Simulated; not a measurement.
# Cr4Cl4O4, PBE +U: a self-consistent calculation at fixed positions

Program: an electronic-structure code (development build), plane waves with its own PAW datasets. The cell is a known structure type with other elements put in, at an estimated volume. It was generated, and needn't be a real material.

## Input

Lengths are in Å, energies in eV and positions fractional. Keys for the starting density, mixing and convergence are left out.

```yaml
crystal:
  lattice:
    - [3.44708756, 0.0, 6.51968551]
    - [0.0, 3.44708756, 0.0]
    - [3.44708756, 0.0, -6.51968551]
  atoms:
    - { symbol: Cr, position: [0.28952, 0.25, 0.96048], spin: 3.0 }
    - { symbol: Cr, position: [0.78952, 0.25, 0.46048], spin: -3.0 }
    - { symbol: Cr, position: [0.21048, 0.75, 0.53952], spin: 3.0 }
    - { symbol: Cr, position: [0.71048, 0.75, 0.03952], spin: -3.0 }
    - { symbol: Cl, position: [0.4486, 0.75, 0.3014] }
    - { symbol: Cl, position: [0.9486, 0.75, 0.8014] }
    - { symbol: Cl, position: [0.0514, 0.25, 0.1986] }
    - { symbol: Cl, position: [0.5514, 0.25, 0.6986] }
    - { symbol: O, position: [0.125, 0.25, 0.625] }
    - { symbol: O, position: [0.625, 0.25, 0.125] }
    - { symbol: O, position: [0.375, 0.75, 0.875] }
    - { symbol: O, position: [0.875, 0.75, 0.375] }
kpoints:
  mp_grid: { grid: [3, 5, 3], shift: [0.0, 0.5, 0.0] }
magnetization:
  spin_polarized: true
scf:
  occupations: { method: fermi_dirac }
hamiltonian:
  pseudopotentials: { kind: paw }
  xc: pbe
  hubbard:
    projectors: all-electron-ortho-atomic
    sites:
      - { species: Cr, l: d, u_eff: 4.19 }
      - { species: O, l: p, u_eff: 4.24 }
basis:
  ecutwfc: 420
```

## Result

- Free energy: -20083.5448 eV per cell, -1673.6287 eV per atom (its zero depends on the PAW datasets)
- Energy extrapolated to zero smearing: -20083.5112 eV per cell
- Valence electrons: 108
- k-points at the start of the run: 23 (the crystal's symmetry wasn't imposed)
- Spin: collinear
- Total spin moment of the cell: about -12.0 μB

Electrons near each atom are the smooth valence density's integral over a sphere (radii in Å: Cr 1.40, Cl 1.28, O 0.95). The spheres may overlap, only waves up to 11 Å⁻¹ are summed, and the values aren't ionic charges. The spin moments are the program's own, from other spheres that don't overlap.

| Atom | Electrons | Spin moment, μB |
|---|---|---|
| Cr 1 | 13.27 | -2.92 |
| Cr 2 | 13.27 | -2.92 |
| Cr 3 | 13.27 | -2.92 |
| Cr 4 | 13.27 | -2.92 |
| Cl 5 | 6.28 | 0.08 |
| Cl 6 | 6.28 | 0.08 |
| Cl 7 | 6.28 | 0.08 |
| Cl 8 | 6.28 | 0.08 |
| O 9 | 5.72 | 0.46 |
| O 10 | 5.72 | 0.46 |
| O 11 | 5.72 | 0.46 |
| O 12 | 5.72 | 0.46 |

Long-wave Fourier components of the smooth valence density, as the integral over the cell of the density times exp(-iG·r), in electrons:

| h k l | d, Å | Re | Im |
|---|---|---|---|
| 1 0 -1 | 6.520 | -32.0 | 0.00 |
| 2 0 -2 | 3.260 | -6.50 | 0.00 |
| 0 0 2 | 3.047 | 21.2 | 0.00 |
| 1 1 -1 | 3.047 | -21.2 | 0.00 |
| 1 -1 -1 | 3.047 | 21.2 | 0.00 |
| 2 0 0 | 3.047 | -21.2 | 0.00 |
| 1 1 1 | 2.438 | -26.4 | 0.00 |
| 1 -1 1 | 2.438 | 26.4 | 0.00 |
| 1 0 -3 | 2.369 | -35.1 | 0.00 |
| 2 1 -2 | 2.369 | 35.1 | 0.00 |
| 2 -1 -2 | 2.369 | -35.1 | 0.00 |
| 3 0 -1 | 2.369 | 35.1 | 0.00 |
| 0 1 2 | 2.283 | -4.90 | 0.18 |
| 0 1 -2 | 2.283 | 4.90 | -0.18 |

This state isn't known to be the ground state.
